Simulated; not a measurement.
# O2F2Br6, r2SCAN: a self-consistent calculation at fixed positions

Program: an electronic-structure code (development build), plane waves with its own PAW datasets. The cell is a known structure type with other elements put in, at an estimated volume. It was generated, and needn't be a real material.

## Input

Lengths are in Å, energies in eV and positions fractional. Keys for the starting density, mixing and convergence are left out.

```yaml
crystal:
  lattice:
    - [0.0, 3.773843, 0.0]
    - [8.243277, -1.886921, 0.0]
    - [3.653247, 0.0, -8.334196]
  atoms:
    - { symbol: O, position: [0.731, 0.462, 0.579] }
    - { symbol: O, position: [0.269, 0.538, 0.421] }
    - { symbol: F, position: [0.196, 0.392, 0.6849] }
    - { symbol: F, position: [0.804, 0.608, 0.3151] }
    - { symbol: Br, position: [0.33, 0.66, 0.7505] }
    - { symbol: Br, position: [0.67, 0.34, 0.2495] }
    - { symbol: Br, position: [0.6169, 0.2338, 0.9341] }
    - { symbol: Br, position: [0.3831, 0.7662, 0.0659] }
    - { symbol: Br, position: [0.0479, 0.0958, 0.6497] }
    - { symbol: Br, position: [0.9521, 0.9042, 0.3503] }
kpoints:
  mp_grid: { grid: [5, 3, 2], shift: [0.0, 0.5, 0.5] }
magnetization:
  spin_polarized: false
scf:
  occupations: { method: fermi_dirac }
  lower_state_search: "off"
hamiltonian:
  pseudopotentials: { kind: paw }
  xc: r2scan
basis:
  ecutwfc: 500
```

## Result

- Free energy: -19490.7785 eV per cell, -1949.0779 eV per atom (its zero depends on the PAW datasets)
- Energy extrapolated to zero smearing: -19490.4553 eV per cell
- Valence electrons: 68
- k-points at the start of the run: 15
- Spin: not polarised

Electrons near each atom are the smooth valence density's integral over a sphere (radii in Å: O 0.95, F 0.96, Br 1.40). The spheres may overlap, only waves up to 11 Å⁻¹ are summed, and the values aren't ionic charges.

| Atom | Electrons |
|---|---|
| O 1 | 5.07 |
| O 2 | 5.07 |
| F 3 | 6.46 |
| F 4 | 6.46 |
| Br 5 | 5.65 |
| Br 6 | 5.65 |
| Br 7 | 5.67 |
| Br 8 | 5.67 |
| Br 9 | 5.68 |
| Br 10 | 5.68 |

Long-wave Fourier components of the smooth valence density, as its integral over the cell times exp(-iG·r), in electrons:

| h k l | d, Å | Re | Im |
|---|---|---|---|
| 0 0 1 | 8.334 | -11.4 | 0.00 |
| 0 1 0 | 7.550 | -16.8 | 0.00 |
| 0 1 1 | 7.221 | 18.2 | 0.00 |
| 0 1 -1 | 4.730 | 0.45 | 0.00 |
| 0 1 2 | 4.490 | -1.57 | 0.00 |
| 0 0 2 | 4.167 | -8.10 | 0.00 |
| 0 2 1 | 4.115 | -16.3 | 0.00 |
| 0 2 0 | 3.775 | 2.91 | 0.00 |
| 1 -1 0 | 3.661 | 0.85 | 0.00 |
| 1 0 0 | 3.661 | 0.85 | 0.00 |
| 0 2 2 | 3.610 | 6.71 | 0.00 |
| 1 0 1 | 3.479 | 2.18 | 0.00 |
| 1 -1 -1 | 3.479 | 2.18 | 0.00 |
| 1 0 -1 | 3.238 | -18.8 | 0.00 |

This state isn't known to be the ground state.
